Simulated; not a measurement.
# Lu2Ga2Ag, a composed functional: a self-consistent calculation at fixed positions

Program: an electronic-structure code (development build), plane waves with its own PAW datasets. The cell is a known structure type with other elements put in, then strained and with its atoms displaced. It was generated, and needn't be a real material.

## Input

Lengths are in Å, energies in eV and positions fractional. Keys for the starting density, mixing and convergence are left out.

```yaml
crystal:
  lattice:
    - [0.032393, -0.04879, 4.129569]
    - [4.28866, -2.977866, 2.133375]
    - [4.310299, 3.058179, -2.065238]
  atoms:
    - { symbol: Lu, position: [0.461833, 0.724386, 0.695944] }
    - { symbol: Lu, position: [0.535994, 0.288236, 0.29199] }
    - { symbol: Ga, position: [0.783994, 0.70629, 0.287155] }
    - { symbol: Ga, position: [0.223594, 0.313212, 0.708375] }
    - { symbol: Ag, position: [0.998001, 0.996842, 0.994284] }
kpoints:
  mp_grid: { grid: [3, 2, 2], shift: [0, 0, 0] }
magnetization:
  spin_polarized: false
scf:
  occupations: { method: methfessel_paxton, width: 0.1314 }
hamiltonian:
  pseudopotentials: { kind: paw }
  xc: { exchange: pbesol, correlation: pbesol, exx: { coeff: 0.208 } }
basis:
  ecutwfc: 420
```

## Result

The hybrid ran on the mesh above. Its free energy and density were then corrected to a 5×4×4 mesh, by adding the change that a PBEsol run showed between the two meshes.

- Free energy: -44323.6446 eV per cell, -8864.7289 eV per atom (its zero depends on the PAW datasets)
- Valence electrons: 95
- k-points at the start of the run: 8
- Spin: not polarised

Electrons near each atom are the smooth valence density's integral over a sphere (radii in Å: Lu 1.40, Ga 1.40, Ag 1.40). The spheres may overlap, only waves up to 11 Å⁻¹ are summed, and the values aren't ionic charges.

| Atom | Electrons |
|---|---|
| Lu 1 | 22.80 |
| Lu 2 | 22.79 |
| Ga 3 | 12.25 |
| Ga 4 | 12.24 |
| Ag 5 | 18.17 |

Long-wave Fourier components of the smooth valence density, as its integral over the cell times exp(-iG·r), in electrons:

| h k l | d, Å | Re | Im |
|---|---|---|---|
| 0 0 1 | 4.956 | -1.90 | 0.03 |
| 0 1 0 | 4.870 | 0.34 | 1.12 |
| 0 1 1 | 4.298 | 1.16 | -0.09 |
| 1 1 0 | 3.745 | 10.5 | 1.67 |
| 1 0 -1 | 3.698 | -3.19 | 0.34 |
| 1 1 -1 | 3.436 | -15.1 | 1.78 |
| 1 0 0 | 3.361 | -18.1 | -0.16 |
| 0 1 -1 | 2.993 | 31.3 | -1.68 |
| 1 2 0 | 2.688 | 45.0 | -2.42 |
| 1 0 -2 | 2.681 | 46.3 | -3.01 |
| 1 1 1 | 2.679 | 36.9 | 0.78 |
| 1 -1 -1 | 2.618 | 46.2 | -0.12 |
| 0 1 2 | 2.604 | 31.1 | 1.93 |
| 0 2 1 | 2.566 | 24.3 | 0.72 |

This state isn't known to be the ground state.
